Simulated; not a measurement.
# Mg2Ge2O6, PBE: a self-consistent calculation at fixed positions

Program: an electronic-structure code (development build), plane waves with its own PAW datasets. The cell is strained, with displaced atoms. It was generated, and needn't be a real material.

## Input

Lengths are in Å, energies in eV and positions fractional. Keys for the starting density, mixing and convergence are left out.

```yaml
crystal:
  lattice:
    - [2.483963, 4.32242, -0.040515]
    - [-2.516788, 4.341372, -0.042098]
    - [-2.504378, 1.409185, 4.613709]
  atoms:
    - { symbol: Mg, position: [0.362253, 0.273794, 0.060963] }
    - { symbol: Mg, position: [0.626706, 0.722317, 0.919029] }
    - { symbol: Ge, position: [0.1524, 0.712804, 0.459559] }
    - { symbol: Ge, position: [0.825127, 0.329523, 0.52725] }
    - { symbol: O, position: [0.545879, 0.204237, 0.745306] }
    - { symbol: O, position: [0.24458, 0.80902, 0.733783] }
    - { symbol: O, position: [0.961733, 0.494712, 0.717673] }
    - { symbol: O, position: [0.435795, 0.776812, 0.279946] }
    - { symbol: O, position: [0.79487, 0.184899, 0.26455] }
    - { symbol: O, position: [0.075582, 0.502489, 0.272289] }
kpoints:
  mp_grid: { grid: [5, 5, 4], shift: [0.5, 0.0, 0.5] }
magnetization:
  spin_polarized: false
scf:
  occupations: { method: fermi_dirac, width: 0.0303 }
  lower_state_search: "off"
hamiltonian:
  pseudopotentials: { kind: paw }
  xc: pbe
basis:
  ecutwfc: 420
```

## Result

- Free energy: -15847.5330 eV per cell, -1584.7533 eV per atom (its zero depends on the PAW datasets)
- Energy extrapolated to zero smearing: -15847.5330 eV per cell
- Valence electrons: 84
- k-points at the start of the run: 50
- Spin: not polarised

Electrons near each atom are the smooth valence density's integral over a sphere (radii in Å: Mg 1.40, Ge 1.40, O 0.95). The spheres may overlap, only waves up to 11 Å⁻¹ are summed, and the values aren't ionic charges.

| Atom | Electrons |
|---|---|
| Mg 1 | 9.63 |
| Mg 2 | 9.75 |
| Ge 3 | 14.59 |
| Ge 4 | 14.00 |
| O 5 | 5.78 |
| O 6 | 5.80 |
| O 7 | 5.80 |
| O 8 | 5.85 |
| O 9 | 5.81 |
| O 10 | 5.74 |

Long-wave Fourier components of the smooth valence density, as the integral over the cell of the density times exp(-iG·r), in electrons:

| h k l | d, Å | Re | Im |
|---|---|---|---|
| 0 0 1 | 4.628 | -11.4 | 0.11 |
| 1 1 0 | 4.157 | 5.20 | -1.12 |
| 0 1 1 | 4.135 | 4.72 | -2.07 |
| 1 0 0 | 4.112 | 2.05 | -1.54 |
| 0 1 0 | 3.700 | -13.9 | 1.09 |
| 1 0 -1 | 3.681 | -14.9 | 1.62 |
| 1 1 1 | 3.643 | -15.8 | -1.04 |
| 1 1 -1 | 2.734 | -22.3 | 3.82 |
| 0 1 2 | 2.699 | -21.7 | -0.12 |
| 1 0 1 | 2.693 | -22.7 | -3.16 |
| 1 2 1 | 2.509 | 17.0 | -0.33 |
| 1 -1 -1 | 2.500 | 19.1 | 2.47 |
| 2 1 0 | 2.492 | 20.2 | 2.01 |
| 0 1 -1 | 2.350 | 6.38 | -1.59 |

This state isn't known to be the ground state.
